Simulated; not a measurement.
# S4Pd2, LDA: a self-consistent calculation at fixed positions

Program: an electronic-structure code (development build), plane waves with its own PAW datasets. The cell is a known structure type with other elements put in, at an estimated volume. It was generated, and needn't be a real material.

## Input

Lengths are in Å, energies in eV and positions fractional. Keys for the starting density, mixing and convergence are left out.

```yaml
crystal:
  lattice:
    - [3.677104, 0.0, 0.0]
    - [0.0, 3.677104, 0.0]
    - [0.0, 0.0, 7.502192]
  atoms:
    - { symbol: S, position: [0.0, 0.0, 0.0] }
    - { symbol: S, position: [0.5, 0.5, 0.0] }
    - { symbol: S, position: [0.5, 0.0, 0.63] }
    - { symbol: S, position: [0.0, 0.5, 0.37] }
    - { symbol: Pd, position: [0.5, 0.0, 0.27], spin: 1, spin_axis: [0.46691, 0.70478, -0.53412] }
    - { symbol: Pd, position: [0.0, 0.5, 0.73], spin: 1, spin_axis: [-0.13908, 0.29573, -0.94509] }
kpoints:
  mp_grid: { grid: [5, 5, 3], shift: [0.0, 0.0, 0.0] }
magnetization:
  noncollinear: true
  spin_orbit: false
scf:
  occupations: { method: fermi_dirac }
hamiltonian:
  pseudopotentials: { kind: paw }
  xc: lda
basis:
  ecutwfc: 420
```

## Result

- Free energy: -17165.3764 eV per cell, -2860.8961 eV per atom (its zero depends on the PAW datasets)
- Energy extrapolated to zero smearing: -17165.2866 eV per cell
- Valence electrons: 60
- k-points at the start of the run: 12
- Spin: spinor wavefunctions, with every site's spin moment under 0.01 μB

Electrons near each atom are the smooth valence density's integral over a sphere (radii in Å: S 1.32, Pd 1.40). The spheres may overlap, only waves up to 11 Å⁻¹ are summed, and the values aren't ionic charges.

| Atom | Electrons |
|---|---|
| S 1 | 5.12 |
| S 2 | 5.12 |
| S 3 | 5.04 |
| S 4 | 5.04 |
| Pd 5 | 17.08 |
| Pd 6 | 17.08 |

Long-wave Fourier components of the smooth valence density, as its integral over the cell times exp(-iG·r), in electrons:

| h k l | d, Å | Re | Im |
|---|---|---|---|
| 0 0 1 | 7.502 | -0.97 | 0.00 |
| 0 0 2 | 3.751 | -19.6 | 0.00 |
| 0 1 1 | 3.302 | 0.00 | -20.4 |
| 0 1 -1 | 3.302 | 0.00 | 20.4 |
| 1 0 1 | 3.302 | 0.00 | 20.4 |
| 1 0 -1 | 3.302 | 0.00 | -20.4 |
| 0 1 2 | 2.626 | 0.00 | 1.27 |
| 0 1 -2 | 2.626 | 0.00 | -1.27 |
| 1 0 2 | 2.626 | 0.00 | -1.27 |
| 1 0 -2 | 2.626 | 0.00 | 1.27 |
| 1 1 0 | 2.600 | -20.4 | 0.00 |
| 1 -1 0 | 2.600 | -20.4 | 0.00 |
| 0 0 3 | 2.501 | 13.3 | 0.00 |
| 1 1 1 | 2.457 | 7.92 | 0.00 |

This state isn't known to be the ground state.
